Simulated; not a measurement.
# Br6Al2, a composed functional: a self-consistent calculation at fixed positions

Program: an electronic-structure code (development build), plane waves with its own PAW datasets. The cell is a known structure type with other elements put in, then strained and with its atoms displaced. It was generated, and needn't be a real material.

## Input

Lengths are in Å, energies in eV and positions fractional. Keys for the starting density, mixing and convergence are left out.

```yaml
crystal:
  lattice:
    - [3.127579, 5.427461, -0.022041]
    - [3.157715, -5.444876, 0.009962]
    - [2.058133, 0.012589, -6.21252]
  atoms:
    - { symbol: Br, position: [0.412991, 0.07433, 0.2212] }
    - { symbol: Br, position: [0.890333, 0.56837, 0.786798] }
    - { symbol: Br, position: [0.554802, 0.911676, 0.775155] }
    - { symbol: Br, position: [0.06001, 0.412588, 0.217336] }
    - { symbol: Br, position: [0.2315, 0.236133, 0.754873] }
    - { symbol: Br, position: [0.812871, 0.81096, 0.22336] }
    - { symbol: Al, position: [0.171919, 0.838296, 0.010494] }
    - { symbol: Al, position: [0.860627, 0.172417, 0.996818] }
kpoints:
  mp_grid: { grid: [2, 2, 2], shift: [0, 0, 0] }
magnetization:
  spin_polarized: false
scf:
  occupations: { method: fermi_dirac }
hamiltonian:
  pseudopotentials: { kind: paw }
  xc: { exchange: pbesol, correlation: pbesol, exx: { coeff: 0.069 } }
basis:
  ecutwfc: 420
```

## Result

The hybrid ran on the mesh above. Its free energy and density were then corrected to a 4×4×3 mesh, by adding the change that a PBEsol run showed between the two meshes.

- Free energy: -17503.7759 eV per cell, -2187.9720 eV per atom (its zero depends on the PAW datasets)
- Valence electrons: 48
- k-points at the start of the run: 8
- Spin: not polarised

Electrons near each atom are the smooth valence density's integral over a sphere (radii in Å: Br 1.40, Al 1.40). The spheres may overlap, only waves up to 11 Å⁻¹ are summed, and the values aren't ionic charges.

| Atom | Electrons |
|---|---|
| Br 1 | 6.17 |
| Br 2 | 6.11 |
| Br 3 | 6.13 |
| Br 4 | 6.21 |
| Br 5 | 6.14 |
| Br 6 | 6.23 |
| Al 7 | 2.35 |
| Al 8 | 2.32 |

Long-wave Fourier components of the smooth valence density, as the integral over the cell of the density times exp(-iG·r), in electrons:

| h k l | d, Å | Re | Im |
|---|---|---|---|
| 0 0 1 | 6.208 | 9.36 | 0.06 |
| 1 -1 0 | 5.436 | -2.49 | -0.73 |
| 0 1 0 | 5.244 | 3.86 | -0.57 |
| 1 0 0 | 5.212 | 3.85 | -0.16 |
| 0 1 1 | 4.693 | 1.41 | -1.37 |
| 1 0 1 | 4.689 | 2.36 | -1.88 |
| 1 -1 1 | 4.102 | -1.87 | 0.12 |
| 1 -1 -1 | 4.078 | -1.75 | -0.64 |
| 0 1 -1 | 3.553 | 0.45 | 1.81 |
| 1 0 -1 | 3.535 | 1.03 | 2.36 |
| 1 -2 0 | 3.107 | 0.04 | 0.23 |
| 0 0 2 | 3.104 | -16.0 | -0.91 |
| 1 1 1 | 3.097 | 1.44 | -1.04 |
| 2 -1 0 | 3.087 | 1.66 | 0.08 |

This state isn't known to be the ground state.
